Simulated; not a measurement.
# As8Sr6, PBE: a self-consistent calculation at fixed positions

Program: an electronic-structure code (development build), plane waves with its own PAW datasets. The cell is strained, with displaced atoms. It was generated, and needn't be a real material.

## Input

Lengths are in Å, energies in eV and positions fractional. Keys for the starting density, mixing and convergence are left out.

```yaml
crystal:
  lattice:
    - [-7.488315, -0.007202, 3.008745]
    - [-0.008036, 0.004362, 5.997516]
    - [0.007294, 9.002886, 3.005294]
  atoms:
    - { symbol: As, position: [0.824184, 0.844077, 0.000187] }
    - { symbol: As, position: [0.185934, 0.670536, 0.001948] }
    - { symbol: As, position: [0.682991, 0.909215, 0.501542] }
    - { symbol: As, position: [0.332643, 0.085801, 0.499727] }
    - { symbol: As, position: [0.331163, 0.392252, 0.838627] }
    - { symbol: As, position: [0.67962, 0.568803, 0.147205] }
    - { symbol: As, position: [0.17809, 0.967086, 0.33082] }
    - { symbol: As, position: [0.816442, 0.492855, 0.652438] }
    - { symbol: Sr, position: [0.004118, 0.2384, 0.000455] }
    - { symbol: Sr, position: [0.498279, 0.500371, 0.499454] }
    - { symbol: Sr, position: [0.494289, 0.141921, 0.166287] }
    - { symbol: Sr, position: [0.506792, 0.827575, 0.81831] }
    - { symbol: Sr, position: [0.012344, 0.886881, 0.659555] }
    - { symbol: Sr, position: [0.99222, 0.561924, 0.339594] }
kpoints:
  mp_grid: { grid: [3, 4, 2], shift: [0.5, 0.5, 0.0] }
magnetization:
  spin_polarized: false
scf:
  occupations: { method: fermi_dirac }
  lower_state_search: "off"
hamiltonian:
  pseudopotentials: { kind: paw }
  xc: pbe
basis:
  ecutwfc: 420
```

## Result

- Free energy: -60127.6119 eV per cell, -4294.8294 eV per atom (its zero depends on the PAW datasets)
- Energy extrapolated to zero smearing: -60127.6033 eV per cell
- Valence electrons: 180
- k-points at the start of the run: 12
- Spin: not polarised

Electrons near each atom are the smooth valence density's integral over a sphere (radii in Å: As 1.40, Sr 1.40). The spheres may overlap, only waves up to 11 Å⁻¹ are summed, and the values aren't ionic charges.

| Atom | Electrons |
|---|---|
| As 1 | 14.10 |
| As 2 | 14.02 |
| As 3 | 14.16 |
| As 4 | 14.07 |
| As 5 | 14.06 |
| As 6 | 14.12 |
| As 7 | 14.06 |
| As 8 | 14.16 |
| Sr 9 | 8.04 |
| Sr 10 | 8.06 |
| Sr 11 | 8.05 |
| Sr 12 | 8.06 |
| Sr 13 | 8.03 |
| Sr 14 | 8.05 |

Long-wave Fourier components of the smooth valence density, as the integral over the cell of the density times exp(-iG·r), in electrons:

| h k l | d, Å | Re | Im |
|---|---|---|---|
| 0 0 1 | 9.001 | -0.36 | 0.15 |
| 1 0 0 | 7.484 | -1.97 | 0.36 |
| 1 0 -1 | 5.762 | 11.3 | 1.14 |
| 1 0 1 | 5.748 | 9.43 | -3.16 |
| 1 1 1 | 5.324 | -0.33 | 19.5 |
| 1 1 0 | 5.323 | -21.2 | -1.79 |
| 0 1 1 | 5.318 | -18.4 | -3.10 |
| 0 1 0 | 5.311 | 0.74 | 23.0 |
| 0 0 2 | 4.500 | 29.7 | -3.20 |
| 1 1 2 | 4.084 | -23.8 | 19.6 |
| 0 1 2 | 4.084 | 19.6 | 23.8 |
| 1 1 -1 | 4.082 | 22.1 | 21.8 |
| 0 1 -1 | 4.074 | -21.4 | 19.3 |
| 1 0 -2 | 3.861 | -36.4 | 3.41 |

This state isn't known to be the ground state.
